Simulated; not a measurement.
# Ta2O5, RPBE with spin-orbit coupling: a self-consistent calculation at fixed positions

Program: an electronic-structure code (development build), plane waves with its own PAW datasets. The cell is strained, with displaced atoms. It was generated, and needn't be a real material.

## Input

Lengths are in Å, energies in eV and positions fractional. Keys for the starting density, mixing and convergence are left out.

```yaml
crystal:
  lattice:
    - [2.63331278, 2.35450888, -0.00829598]
    - [2.65388682, -2.37738634, 0.02762022]
    - [1.82934821, 0.03449612, -5.63604997]
  atoms:
    - { symbol: Ta, position: [0.21046195, 0.22145663, 0.73689523] }
    - { symbol: Ta, position: [0.764719, 0.76596726, 0.27627318] }
    - { symbol: O, position: [0.33958883, 0.03315119, 0.05812257] }
    - { symbol: O, position: [0.97233142, 0.63333756, 0.94313522] }
    - { symbol: O, position: [0.76841406, 0.40122606, 0.68912089] }
    - { symbol: O, position: [0.59335319, 0.22606958, 0.32414515] }
    - { symbol: O, position: [0.22765012, 0.80128693, 0.49373327] }
kpoints:
  mp_grid: { grid: [5, 5, 3], shift: [0.5, 0.5, 0.5] }
magnetization:
  noncollinear: true
  spin_orbit: true
scf:
  occupations: { method: fermi_dirac }
hamiltonian:
  pseudopotentials: { kind: paw_fr }
  xc: rpbe
basis:
  ecutwfc: 420
```

## Result

- Free energy: -22780.9822 eV per cell, -3254.4260 eV per atom (its zero depends on the PAW datasets)
- Energy extrapolated to zero smearing: -22780.9795 eV per cell
- Valence electrons: 56
- k-points at the start of the run: 38
- Spin: spinor wavefunctions, with every site's spin moment under 0.01 μB

Electrons near each atom are the smooth valence density's integral over a sphere (radii in Å: Ta 1.40, O 0.95). The spheres may overlap, only waves up to 11 Å⁻¹ are summed, and the values aren't ionic charges.

| Atom | Electrons |
|---|---|
| Ta 1 | 12.07 |
| Ta 2 | 11.88 |
| O 3 | 5.74 |
| O 4 | 5.75 |
| O 5 | 6.02 |
| O 6 | 5.98 |
| O 7 | 5.81 |

Long-wave Fourier components of the smooth valence density, as its integral over the cell times exp(-iG·r), in electrons:

| h k l | d, Å | Re | Im |
|---|---|---|---|
| 0 0 1 | 5.642 | -2.10 | 0.04 |
| 0 1 0 | 3.470 | 1.87 | -0.36 |
| 1 0 0 | 3.426 | 1.87 | -0.41 |
| 1 0 1 | 3.262 | 12.4 | 5.81 |
| 0 1 1 | 3.260 | 11.4 | -6.02 |
| 0 0 2 | 2.821 | -6.39 | 1.73 |
| 0 1 -1 | 2.723 | -7.90 | 6.37 |
| 1 0 -1 | 2.680 | -5.19 | -8.29 |
| 1 1 1 | 2.615 | -2.07 | 0.37 |
| 1 1 0 | 2.517 | -8.05 | -2.16 |
| 1 0 2 | 2.457 | -2.08 | -9.03 |
| 0 1 2 | 2.440 | -1.06 | 8.03 |
| 1 -1 0 | 2.366 | -2.23 | -13.5 |
| 1 1 2 | 2.250 | -3.03 | -0.18 |

This state isn't known to be the ground state.
